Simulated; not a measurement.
# Br8Tl2AuHg2, PBE: a self-consistent calculation at fixed positions

Program: an electronic-structure code (development build), plane waves with its own PAW datasets. The cell is a known structure type with other elements put in, then strained and with its atoms displaced. It was generated, and needn't be a real material.

## Input

Lengths are in Å, energies in eV and positions fractional. Keys for the starting density, mixing and convergence are left out.

```yaml
crystal:
  lattice:
    - [5.786826, 3.694392, -0.131669]
    - [5.608091, -3.392657, -0.172181]
    - [3.483071, 0.030298, -9.814034]
  atoms:
    - { symbol: Br, position: [0.922476, 0.909274, 0.693146] }
    - { symbol: Br, position: [0.085453, 0.081414, 0.298872] }
    - { symbol: Tl, position: [0.399259, 0.3974, 0.826609] }
    - { symbol: Tl, position: [0.602279, 0.594769, 0.165148] }
    - { symbol: Au, position: [0.001777, 0.98841, 0.997059] }
    - { symbol: Br, position: [0.353568, 0.343226, 0.485573] }
    - { symbol: Br, position: [0.659429, 0.664825, 0.499878] }
    - { symbol: Hg, position: [0.141401, 0.147028, 0.584697] }
    - { symbol: Hg, position: [0.884471, 0.865608, 0.396942] }
    - { symbol: Br, position: [0.879065, 0.373945, 0.880513] }
    - { symbol: Br, position: [0.61437, 0.117782, 0.129397] }
    - { symbol: Br, position: [0.087023, 0.629251, 0.137853] }
    - { symbol: Br, position: [0.374656, 0.887994, 0.866248] }
kpoints:
  mp_grid: { grid: [3, 3, 2], shift: [0.0, 0.0, 0.0] }
magnetization:
  spin_polarized: false
scf:
  occupations: { method: fermi_dirac }
  lower_state_search: "off"
hamiltonian:
  pseudopotentials: { kind: paw }
  xc: pbe
basis:
  ecutwfc: 420
```

## Result

- Free energy: -85934.0056 eV per cell, -6610.3081 eV per atom (its zero depends on the PAW datasets)
- Energy extrapolated to zero smearing: -85933.9646 eV per cell
- Valence electrons: 141
- k-points at the start of the run: 10
- Spin: not polarised

Electrons near each atom are the smooth valence density's integral over a sphere (radii in Å: Br 1.40, Tl 1.40, Au 1.40, Hg 1.40). The spheres may overlap, only waves up to 11 Å⁻¹ are summed, and the values aren't ionic charges.

| Atom | Electrons |
|---|---|
| Br 1 | 6.10 |
| Br 2 | 6.31 |
| Tl 3 | 11.10 |
| Tl 4 | 11.11 |
| Au 5 | 18.21 |
| Br 6 | 6.36 |
| Br 7 | 6.24 |
| Hg 8 | 18.78 |
| Hg 9 | 18.87 |
| Br 10 | 6.23 |
| Br 11 | 6.13 |
| Br 12 | 6.28 |
| Br 13 | 6.16 |

Long-wave Fourier components of the smooth valence density, as its integral over the cell times exp(-iG·r), in electrons:

| h k l | d, Å | Re | Im |
|---|---|---|---|
| 0 0 1 | 9.717 | -1.10 | -2.27 |
| 1 0 0 | 6.041 | 27.4 | -1.34 |
| 0 1 0 | 5.753 | 25.2 | 0.28 |
| 1 0 1 | 5.641 | 12.1 | 0.42 |
| 1 1 1 | 5.583 | 32.5 | -0.67 |
| 0 1 1 | 5.468 | 12.9 | 1.13 |
| 1 1 0 | 5.313 | 17.1 | 1.76 |
| 0 0 2 | 4.859 | 18.2 | 1.98 |
| 1 0 -1 | 4.737 | -26.2 | 5.19 |
| 0 1 -1 | 4.557 | -25.2 | 2.65 |
| 1 1 2 | 4.475 | -18.0 | 0.53 |
| 1 0 2 | 4.203 | 12.1 | 0.92 |
| 0 1 2 | 4.157 | 9.65 | 0.36 |
| 1 1 -1 | 4.084 | 13.3 | 1.41 |

This state isn't known to be the ground state.
